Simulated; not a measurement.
# Am8, a composed functional +U: a self-consistent calculation at fixed positions

Program: an electronic-structure code (development build), plane waves with its own PAW datasets. The cell is a known structure type with other elements put in, at an estimated volume. It was generated, and needn't be a real material.

## Input

Lengths are in Å, energies in eV and positions fractional. Keys for the starting density, mixing and convergence are left out.

```yaml
crystal:
  lattice:
    - [4.904001, 3.675376, 0.0]
    - [4.904001, -3.675376, 0.0]
    - [-0.242028, 0.0, -19.530506]
  atoms:
    - { symbol: Am, position: [0.5, 0.0, 0.0], spin: 6.0 }
    - { symbol: Am, position: [0.5, 0.0, 0.5], spin: 6.0 }
    - { symbol: Am, position: [0.0, 0.5, 0.25], spin: 6.0 }
    - { symbol: Am, position: [0.0, 0.5, 0.75], spin: 6.0 }
    - { symbol: Am, position: [0.5, 0.0, 0.25], spin: 6.0 }
    - { symbol: Am, position: [0.5, 0.0, 0.75], spin: 6.0 }
    - { symbol: Am, position: [0.0, 0.5, 0.0], spin: 6.0 }
    - { symbol: Am, position: [0.0, 0.5, 0.5], spin: 6.0 }
kpoints:
  mp_grid: { grid: [3, 3, 1], shift: [0.5, 0.5, 0.5] }
magnetization:
  spin_polarized: true
scf:
  occupations: { method: fermi_dirac }
hamiltonian:
  pseudopotentials: { kind: paw }
  xc: { exchange: r2scan, correlation: pbe }
  hubbard:
    projectors: all-electron-ortho-atomic
    sites: [{ species: Am, l: f, u_eff: 5.68 }]
basis:
  ecutwfc: 500
```

## Result

- Free energy: -124933.8687 eV per cell, -15616.7336 eV per atom (its zero depends on the PAW datasets)
- Energy extrapolated to zero smearing: -124933.6633 eV per cell
- Valence electrons: 136
- k-points at the start of the run: 4
- Spin: collinear
- Total spin moment of the cell: about 64.1 μB

Electrons near each atom are the smooth valence density's integral over a sphere (radii in Å: Am 1.40). The spheres may overlap, only waves up to 11 Å⁻¹ are summed, and the values aren't ionic charges. The spin moments are the program's own, from other spheres that don't overlap.

| Atom | Electrons | Spin moment, μB |
|---|---|---|
| Am 1 | 14.45 | 7.22 |
| Am 2 | 14.45 | 7.22 |
| Am 3 | 14.45 | 7.22 |
| Am 4 | 14.45 | 7.22 |
| Am 5 | 14.45 | 7.22 |
| Am 6 | 14.45 | 7.22 |
| Am 7 | 14.45 | 7.22 |
| Am 8 | 14.45 | 7.22 |

Long-wave Fourier components of the smooth valence density, as the integral over the cell of the density times exp(-iG·r), in electrons:

| h k l | d, Å | Re | Im |
|---|---|---|---|
| 1 1 0 | 4.904 | -101 | 0.00 |
| 0 0 4 | 4.883 | 101 | 0.00 |
| 1 -1 0 | 3.675 | -82.7 | 0.00 |
| 1 1 -4 | 3.482 | -81.9 | 0.00 |
| 1 1 4 | 3.439 | -81.1 | 0.00 |
| 0 2 0 | 2.941 | 69.2 | 0.00 |
| 2 0 0 | 2.941 | 69.2 | 0.00 |
| 1 -1 4 | 2.936 | -69.0 | 0.00 |
| 1 -1 -4 | 2.936 | -69.0 | 0.00 |

This state isn't known to be the ground state. An open f shell has many self-consistent states, and a run often ends in a higher one.
